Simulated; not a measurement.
# La2O2F2, r2SCAN: a self-consistent calculation at fixed positions

Program: an electronic-structure code (development build), plane waves with its own PAW datasets. The cell is a crystal's, with a point defect. It was generated, and needn't be a real material. It carries a charge of +1 e.

## Input

Lengths are in Å, energies in eV and positions fractional. Keys for the starting density, mixing and convergence are left out.

```yaml
crystal:
  lattice:
    - [1.927939, 3.393568, 0.006995]
    - [-1.965505, 3.415257, 0.019748]
    - [-0.008685, -2.243932, 6.601168]
  atoms:
    - { symbol: La, position: [0.239045, 0.234107, 0.716412] }
    - { symbol: La, position: [0.777537, 0.73379, 0.272932] }
    - { symbol: O, position: [0.350858, 0.375076, 0.114938] }
    - { symbol: F, position: [0.602568, 0.645644, 0.894831] }
    - { symbol: F, position: [0.106717, 0.146013, 0.363625] }
    - { symbol: O, position: [0.882033, 0.879904, 0.636476] }
kpoints:
  mp_grid: { grid: [5, 5, 3], shift: [0.0, 0.0, 0.5] }
magnetization:
  spin_polarized: false
scf:
  occupations: { method: fermi_dirac, width: 0.0166 }
  lower_state_search: "off"
hamiltonian:
  pseudopotentials: { kind: paw }
  xc: r2scan
total_charge: 1
basis:
  ecutwfc: 500
```

## Result

- Free energy: -15306.9055 eV per cell, -2551.1509 eV per atom (its zero depends on the PAW datasets)
- Energy extrapolated to zero smearing: -15306.8983 eV per cell
- Valence electrons: 47
- k-points at the start of the run: 38
- Spin: not polarised

Electrons near each atom are the smooth valence density's integral over a sphere (radii in Å: La 1.40, O 0.95, F 0.96). The spheres may overlap, only waves up to 11 Å⁻¹ are summed, and the values aren't ionic charges.

| Atom | Electrons |
|---|---|
| La 1 | 8.21 |
| La 2 | 8.22 |
| O 3 | 5.50 |
| F 4 | 6.71 |
| F 5 | 6.84 |
| O 6 | 5.71 |

Long-wave Fourier components of the smooth valence density, as the integral over the cell of the density times exp(-iG·r), in electrons:

| h k l | d, Å | Re | Im |
|---|---|---|---|
| 0 0 1 | 6.610 | -1.47 | -0.41 |
| 0 1 0 | 3.352 | 0.15 | -0.02 |
| 1 1 -1 | 3.351 | 1.27 | -1.32 |
| 1 0 0 | 3.315 | 1.82 | -0.72 |
| 0 0 2 | 3.305 | -8.30 | 1.21 |
| 1 1 0 | 3.227 | -9.44 | -2.42 |
| 0 1 -1 | 3.203 | -7.78 | 1.24 |
| 1 0 -1 | 3.187 | -10.1 | 2.49 |
| 0 1 1 | 2.814 | -12.1 | 2.82 |
| 1 1 -2 | 2.796 | -12.1 | -1.07 |
| 1 0 1 | 2.781 | -12.2 | -1.59 |
| 1 1 1 | 2.593 | 0.18 | 0.48 |
| 0 1 -2 | 2.567 | 0.19 | 0.96 |
| 1 0 -2 | 2.567 | -0.45 | 0.86 |

This state isn't known to be the ground state.
